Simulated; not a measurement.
# Ir8Mg4, PBEsol: a self-consistent calculation at fixed positions

Program: an electronic-structure code (development build), plane waves with its own PAW datasets. The cell matches entry 7222586 of the Crystallography Open Database, at 0.986 times its volume per atom.

## Input

Lengths are in Å, energies in eV and positions fractional. Keys for the starting density, mixing and convergence are left out.

```yaml
crystal:
  lattice:
    - [5.145409, 0.0, 0.0]
    - [-2.572704, 4.456059, 0.0]
    - [0.0, 0.0, 8.346731]
  atoms:
    - { symbol: Ir, position: [0.0, 0.0, 0.0] }
    - { symbol: Ir, position: [0.0, 0.0, 0.5] }
    - { symbol: Ir, position: [0.82807, 0.65614, 0.25] }
    - { symbol: Ir, position: [0.17193, 0.82807, 0.75] }
    - { symbol: Ir, position: [0.34386, 0.17193, 0.25] }
    - { symbol: Ir, position: [0.17193, 0.34386, 0.75] }
    - { symbol: Ir, position: [0.82807, 0.17193, 0.25] }
    - { symbol: Ir, position: [0.65614, 0.82807, 0.75] }
    - { symbol: Mg, position: [0.3333, 0.6667, 0.0677] }
    - { symbol: Mg, position: [0.6666, 0.3333, 0.5677] }
    - { symbol: Mg, position: [0.3333, 0.6667, 0.4323] }
    - { symbol: Mg, position: [0.6667, 0.3334, 0.9323] }
kpoints:
  mp_grid: { grid: [4, 4, 2], shift: [0.0, 0.0, 0.0] }
magnetization:
  spin_polarized: false
scf:
  occupations: { method: fermi_dirac }
  lower_state_search: "off"
hamiltonian:
  pseudopotentials: { kind: paw }
  xc: pbesol
basis:
  ecutwfc: 420
```

## Result

- Free energy: -102043.4017 eV per cell, -8503.6168 eV per atom (its zero depends on the PAW datasets)
- Energy extrapolated to zero smearing: -102043.2988 eV per cell
- Valence electrons: 176
- k-points at the start of the run: 14
- Spin: not polarised

Electrons near each atom are the smooth valence density's integral over a sphere (radii in Å: Ir 1.40, Mg 1.40). The spheres may overlap, only waves up to 11 Å⁻¹ are summed, and the values aren't ionic charges.

| Atom | Electrons |
|---|---|
| Ir 1 | 16.20 |
| Ir 2 | 16.20 |
| Ir 3 | 16.30 |
| Ir 4 | 16.30 |
| Ir 5 | 16.30 |
| Ir 6 | 16.30 |
| Ir 7 | 16.30 |
| Ir 8 | 16.30 |
| Mg 9 | 9.01 |
| Mg 10 | 9.01 |
| Mg 11 | 9.01 |
| Mg 12 | 9.01 |

Long-wave Fourier components of the smooth valence density, as its integral over the cell times exp(-iG·r), in electrons:

| h k l | d, Å | Re | Im |
|---|---|---|---|
| 0 1 0 | 4.456 | 19.9 | 0.00 |
| 1 0 0 | 4.456 | 19.9 | 0.00 |
| 1 -1 0 | 4.456 | 19.9 | -0.01 |
| 0 0 2 | 4.173 | -29.6 | 0.00 |
| 0 1 1 | 3.931 | -11.6 | 0.00 |
| 0 1 -1 | 3.931 | 11.6 | 0.00 |
| 1 0 1 | 3.931 | 11.6 | 0.00 |
| 1 0 -1 | 3.931 | -11.6 | 0.00 |
| 1 -1 1 | 3.931 | -11.6 | 0.00 |
| 1 -1 -1 | 3.931 | 11.6 | 0.00 |
| 0 1 2 | 3.046 | 3.06 | 0.00 |
| 0 1 -2 | 3.046 | 3.06 | 0.00 |
| 1 0 2 | 3.046 | 3.06 | 0.00 |
| 1 0 -2 | 3.046 | 3.06 | 0.00 |

This state isn't known to be the ground state.
